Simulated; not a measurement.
# O2La2S, PBEsol: a self-consistent calculation at fixed positions

Program: an electronic-structure code (development build), plane waves with its own PAW datasets. The cell matches entry 2106402 of the Crystallography Open Database, at 1.001 times its volume per atom.

## Input

Lengths are in Å, energies in eV and positions fractional. Keys for the starting density, mixing and convergence are left out.

```yaml
crystal:
  lattice:
    - [4.05041913, 0.0, 0.0]
    - [-2.02520956, 3.507769, 0.0]
    - [0.0, 0.0, 6.94143204]
  atoms:
    - { symbol: O, position: [0.6667, 0.3333, 0.6287], spin: 0.2 }
    - { symbol: O, position: [0.3333, 0.6667, 0.3713], spin: 0.2 }
    - { symbol: La, position: [0.66667, 0.33333, 0.27929], spin: 0.2 }
    - { symbol: La, position: [0.33333, 0.66667, 0.72071], spin: 0.2 }
    - { symbol: S, position: [0.0, 0.0, 0.0], spin: 0.2 }
kpoints:
  mp_grid: { grid: [5, 5, 3], shift: [0.0, 0.0, 0.0] }
magnetization:
  spin_polarized: true
scf:
  occupations: { method: fermi_dirac, width: 0.0388 }
hamiltonian:
  pseudopotentials: { kind: paw }
  xc: pbesol
basis:
  ecutwfc: 420
total_charge: 1.0
```

## Result

- Free energy: -14348.2929 eV per cell, -2869.6586 eV per atom (its zero depends on the PAW datasets)
- Energy extrapolated to zero smearing: -14348.2796 eV per cell
- Valence electrons: 39
- k-points at the start of the run: 24
- Spin: collinear
- Total spin moment of the cell: about 1.0 μB

Electrons near each atom are the smooth valence density's integral over a sphere (radii in Å: O 0.95, La 1.40, S 1.32). The spheres may overlap, only waves up to 11 Å⁻¹ are summed, and the values aren't ionic charges. The spin moments are the program's own, from other spheres that don't overlap.

| Atom | Electrons | Spin moment, μB |
|---|---|---|
| O 1 | 5.58 | 0.20 |
| O 2 | 5.58 | 0.20 |
| La 3 | 8.15 | 0.01 |
| La 4 | 8.15 | 0.01 |
| S 5 | 5.16 | 0.46 |

Long-wave Fourier components of the smooth valence density, as its integral over the cell times exp(-iG·r), in electrons:

| h k l | d, Å | Re | Im |
|---|---|---|---|
| 0 0 1 | 6.941 | -5.98 | 0.00 |
| 1 0 0 | 3.508 | -6.77 | 0.00 |
| 0 1 0 | 3.508 | -6.77 | 0.00 |
| 1 -1 0 | 3.508 | -6.77 | 0.00 |
| 0 0 2 | 3.471 | -6.60 | 0.00 |
| 0 1 1 | 3.131 | 5.32 | 0.00 |
| 0 1 -1 | 3.131 | 8.39 | 0.00 |
| 1 0 1 | 3.131 | 8.39 | 0.00 |
| 1 0 -1 | 3.131 | 5.32 | 0.00 |
| 1 -1 1 | 3.131 | 5.32 | 0.00 |
| 1 -1 -1 | 3.131 | 8.39 | 0.00 |
| 0 1 2 | 2.467 | -0.55 | 0.00 |
| 0 1 -2 | 2.467 | 9.36 | 0.00 |
| 1 0 2 | 2.467 | 9.36 | 0.00 |

This state isn't known to be the ground state.
